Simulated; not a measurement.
# Al2F2O8, a composed functional: a self-consistent calculation at fixed positions

Program: an electronic-structure code (development build), plane waves with its own PAW datasets. The cell is a known structure type with other elements put in, at an estimated volume, with no exact symmetry. It was generated, and needn't be a real material.

## Input

Lengths are in Å, energies in eV and positions fractional. Keys for the starting density, mixing and convergence are left out.

```yaml
crystal:
  lattice:
    - [4.68604854, -0.01210523, 0.0348397]
    - [-2.32457153, 4.24355746, 0.04994943]
    - [0.05692887, 0.12636343, 8.03627646]
  atoms:
    - { symbol: Al, position: [0.353395, 0.633276, 0.062705] }
    - { symbol: Al, position: [0.630595, 0.353371, 0.566256] }
    - { symbol: F, position: [0.322316, 0.704686, 0.439449] }
    - { symbol: F, position: [0.679004, 0.286104, 0.934823] }
    - { symbol: O, position: [0.339658, 0.670576, 0.259927] }
    - { symbol: O, position: [0.668625, 0.328632, 0.764046] }
    - { symbol: O, position: [0.53401, 0.970264, 0.974712] }
    - { symbol: O, position: [0.455012, 0.016734, 0.477413] }
    - { symbol: O, position: [0.999048, 0.448476, 0.988946] }
    - { symbol: O, position: [0.986171, 0.549536, 0.484636] }
    - { symbol: O, position: [0.532577, 0.435376, 0.027391] }
    - { symbol: O, position: [0.465961, 0.553816, 0.525462] }
kpoints:
  mp_grid: { grid: [5, 4, 3], shift: [0.5, 0.0, 0.5] }
magnetization:
  spin_polarized: false
scf:
  occupations: { method: fermi_dirac }
  lower_state_search: "off"
hamiltonian:
  pseudopotentials: { kind: paw }
  xc: { exchange: pbe, correlation: lda }
basis:
  ecutwfc: 420
```

## Result

- Free energy: -7288.7846 eV per cell, -607.3987 eV per atom (its zero depends on the PAW datasets)
- Energy extrapolated to zero smearing: -7288.7772 eV per cell
- Valence electrons: 68
- k-points at the start of the run: 31
- Spin: not polarised

Electrons near each atom are the smooth valence density's integral over a sphere (radii in Å: Al 1.40, F 0.96, O 0.95). The spheres may overlap, only waves up to 11 Å⁻¹ are summed, and the values aren't ionic charges.

| Atom | Electrons |
|---|---|
| Al 1 | 6.80 |
| Al 2 | 6.77 |
| F 3 | 7.23 |
| F 4 | 7.30 |
| O 5 | 5.83 |
| O 6 | 5.93 |
| O 7 | 5.97 |
| O 8 | 5.94 |
| O 9 | 5.92 |
| O 10 | 5.89 |
| O 11 | 5.89 |
| O 12 | 5.96 |

Long-wave Fourier components of the smooth valence density, as its integral over the cell times exp(-iG·r), in electrons:

| h k l | d, Å | Re | Im |
|---|---|---|---|
| 0 0 1 | 8.033 | 0.11 | 0.02 |
| 0 1 0 | 4.236 | -18.6 | -0.08 |
| 1 0 0 | 4.103 | -21.2 | 0.18 |
| 1 -1 0 | 4.098 | -24.5 | -0.15 |
| 0 0 2 | 4.016 | 28.4 | 9.15 |
| 0 1 1 | 3.797 | 13.0 | -13.8 |
| 0 1 -1 | 3.699 | -12.3 | -14.4 |
| 1 0 1 | 3.696 | -12.6 | 12.1 |
| 1 -1 -1 | 3.654 | -10.5 | -3.11 |
| 1 -1 1 | 3.646 | 9.39 | -3.93 |
| 1 0 -1 | 3.613 | 12.5 | 12.1 |
| 0 1 2 | 2.962 | -5.50 | 2.14 |
| 1 0 2 | 2.911 | -6.63 | -1.62 |
| 1 -1 -2 | 2.872 | -9.33 | 11.3 |

This state isn't known to be the ground state.
